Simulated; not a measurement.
# HgNb2Sb2, PBE: a self-consistent calculation at fixed positions

Program: an electronic-structure code (development build), plane waves with its own PAW datasets. The cell is a known structure type with other elements put in, at an estimated volume. It was generated, and needn't be a real material.

## Input

Lengths are in Å, energies in eV and positions fractional. Keys for the starting density, mixing and convergence are left out.

```yaml
crystal:
  lattice:
    - [-2.096629, 3.356195, 4.321956]
    - [4.193258, 0.0, 0.0]
    - [2.096629, 3.356195, -4.321956]
  atoms:
    - { symbol: Hg, position: [0.0, 0.0, 0.0] }
    - { symbol: Nb, position: [0.72021, 0.22021, 0.27979], spin: 1, spin_axis: [0.18794, 0.90254, -0.38742] }
    - { symbol: Nb, position: [0.27979, 0.77979, 0.72021], spin: 1, spin_axis: [-0.42509, -0.22682, 0.87627] }
    - { symbol: Sb, position: [0.7016, 0.5, 0.7016] }
    - { symbol: Sb, position: [0.2984, 0.5, 0.2984] }
kpoints:
  mp_grid: { grid: [4, 5, 4], shift: [0.5, 0.0, 0.5] }
magnetization:
  noncollinear: true
  spin_orbit: false
scf:
  occupations: { method: fermi_dirac }
hamiltonian:
  pseudopotentials: { kind: paw }
  xc: pbe
basis:
  ecutwfc: 420
```

## Result

- Free energy: -35883.8554 eV per cell, -7176.7711 eV per atom (its zero depends on the PAW datasets)
- Energy extrapolated to zero smearing: -35883.7566 eV per cell
- Valence electrons: 76
- k-points at the start of the run: 26
- Spin: spinor wavefunctions, with every site's spin moment under 0.01 μB

Electrons near each atom are the smooth valence density's integral over a sphere (radii in Å: Hg 1.40, Nb 1.40, Sb 1.40). The spheres may overlap, only waves up to 11 Å⁻¹ are summed, and the values aren't ionic charges.

| Atom | Electrons |
|---|---|
| Hg 1 | 18.68 |
| Nb 2 | 11.00 |
| Nb 3 | 11.00 |
| Sb 4 | 13.19 |
| Sb 5 | 13.19 |

Long-wave Fourier components of the smooth valence density, as its integral over the cell times exp(-iG·r), in electrons:

| h k l | d, Å | Re | Im |
|---|---|---|---|
| 0 0 1 | 5.302 | 5.77 | 0.00 |
| 1 0 0 | 5.302 | 5.77 | 0.00 |
| 1 0 -1 | 4.322 | 21.1 | 0.00 |
| 0 1 0 | 3.773 | -3.10 | 0.00 |
| 1 -1 -1 | 3.773 | -3.10 | 0.00 |
| 0 1 1 | 3.556 | 4.32 | 0.00 |
| 1 -1 0 | 3.556 | 4.32 | 0.00 |
| 1 0 1 | 3.356 | 12.8 | 0.00 |
| 0 1 -1 | 2.746 | 27.6 | 0.00 |
| 1 1 0 | 2.746 | 27.6 | 0.00 |
| 1 -1 -2 | 2.746 | 27.6 | 0.00 |
| 2 -1 -1 | 2.746 | 27.6 | 0.00 |
| 0 0 2 | 2.651 | -12.6 | 0.00 |
| 2 0 0 | 2.651 | -12.6 | 0.00 |

This state isn't known to be the ground state.
